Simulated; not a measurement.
# Ni7Si8Ca4, a composed functional: a self-consistent calculation at fixed positions

Program: an electronic-structure code (development build), plane waves with its own PAW datasets. The cell is a crystal's, with a point defect. It was generated, and needn't be a real material.

## Input

Lengths are in Å, energies in eV and positions fractional. Keys for the starting density, mixing and convergence are left out.

```yaml
crystal:
  lattice:
    - [-1.958922, 2.018151, 4.776348]
    - [5.869902, 1.861971, 4.837899]
    - [1.802742, 5.839239, -4.752013]
  atoms:
    - { symbol: Ni, position: [0.962829, 0.363696, 0.872369] }
    - { symbol: Ni, position: [0.521166, 0.899468, 0.897433] }
    - { symbol: Ni, position: [0.965697, 0.861054, 0.345406] }
    - { symbol: Ni, position: [0.085878, 0.079339, 0.650895] }
    - { symbol: Ni, position: [0.442864, 0.660195, 0.661251] }
    - { symbol: Ni, position: [0.547321, 0.124489, 0.139816] }
    - { symbol: Ni, position: [0.992343, 0.65423, 0.13215] }
    - { symbol: Si, position: [0.854385, 0.221603, 0.310387] }
    - { symbol: Si, position: [0.399062, 0.743568, 0.322234] }
    - { symbol: Si, position: [0.407986, 0.170005, 0.796672] }
    - { symbol: Si, position: [0.881532, 0.664559, 0.773485] }
    - { symbol: Si, position: [0.18362, 0.345969, 0.141058] }
    - { symbol: Si, position: [0.566478, 0.837589, 0.179038] }
    - { symbol: Si, position: [0.674717, 0.298127, 0.696124] }
    - { symbol: Si, position: [0.067369, 0.818768, 0.659737] }
    - { symbol: Ca, position: [0.953385, 0.025662, 0.968937] }
    - { symbol: Ca, position: [0.545149, 0.475079, 0.012952] }
    - { symbol: Ca, position: [0.467411, 0.004441, 0.511347] }
    - { symbol: Ca, position: [0.018268, 0.488582, 0.523857] }
kpoints:
  mp_grid: { grid: [4, 3, 3], shift: [0.0, 0.0, 0.0] }
magnetization:
  spin_polarized: false
scf:
  occupations: { method: tetrahedron }
  lower_state_search: "off"
hamiltonian:
  pseudopotentials: { kind: paw }
  xc: { exchange: b88, correlation: vwn5 }
basis:
  ecutwfc: 420
```

## Result

- Free energy: -53747.1124 eV per cell, -2828.7954 eV per atom (its zero depends on the PAW datasets)
- Valence electrons: 198
- k-points at the start of the run: 19
- Spin: not polarised

Electrons near each atom are the smooth valence density's integral over a sphere (radii in Å: Ni 1.38, Si 1.40, Ca 1.40). The spheres may overlap, only waves up to 11 Å⁻¹ are summed, and the values aren't ionic charges.

| Atom | Electrons |
|---|---|
| Ni 1 | 18.47 |
| Ni 2 | 18.18 |
| Ni 3 | 18.03 |
| Ni 4 | 18.25 |
| Ni 5 | 18.01 |
| Ni 6 | 18.31 |
| Ni 7 | 17.83 |
| Si 8 | 3.46 |
| Si 9 | 3.84 |
| Si 10 | 4.17 |
| Si 11 | 3.75 |
| Si 12 | 3.93 |
| Si 13 | 4.31 |
| Si 14 | 4.04 |
| Si 15 | 4.37 |
| Ca 16 | 8.74 |
| Ca 17 | 8.64 |
| Ca 18 | 8.83 |
| Ca 19 | 8.70 |

Long-wave Fourier components of the smooth valence density, as its integral over the cell times exp(-iG·r), in electrons:

| h k l | d, Å | Re | Im |
|---|---|---|---|
| 0 1 0 | 7.282 | 22.5 | 14.9 |
| 0 0 1 | 7.248 | 18.6 | 14.8 |
| 0 1 1 | 5.435 | 3.81 | -17.3 |
| 1 1 0 | 4.968 | -11.4 | -5.42 |
| 1 0 -1 | 4.907 | -23.8 | 26.9 |
| 0 1 -1 | 4.884 | -16.0 | -6.87 |
| 1 0 0 | 4.855 | 14.0 | 3.61 |
| 1 1 -1 | 4.785 | -78.7 | -1.25 |
| 0 2 0 | 3.641 | 12.7 | -8.84 |
| 1 1 1 | 3.641 | 36.8 | 16.2 |
| 0 0 2 | 3.624 | -0.90 | -16.9 |
| 1 2 0 | 3.620 | -14.2 | 11.9 |
| 1 -1 -1 | 3.601 | 14.8 | -5.11 |
| 1 0 -2 | 3.564 | 10.6 | -11.5 |

This state isn't known to be the ground state.
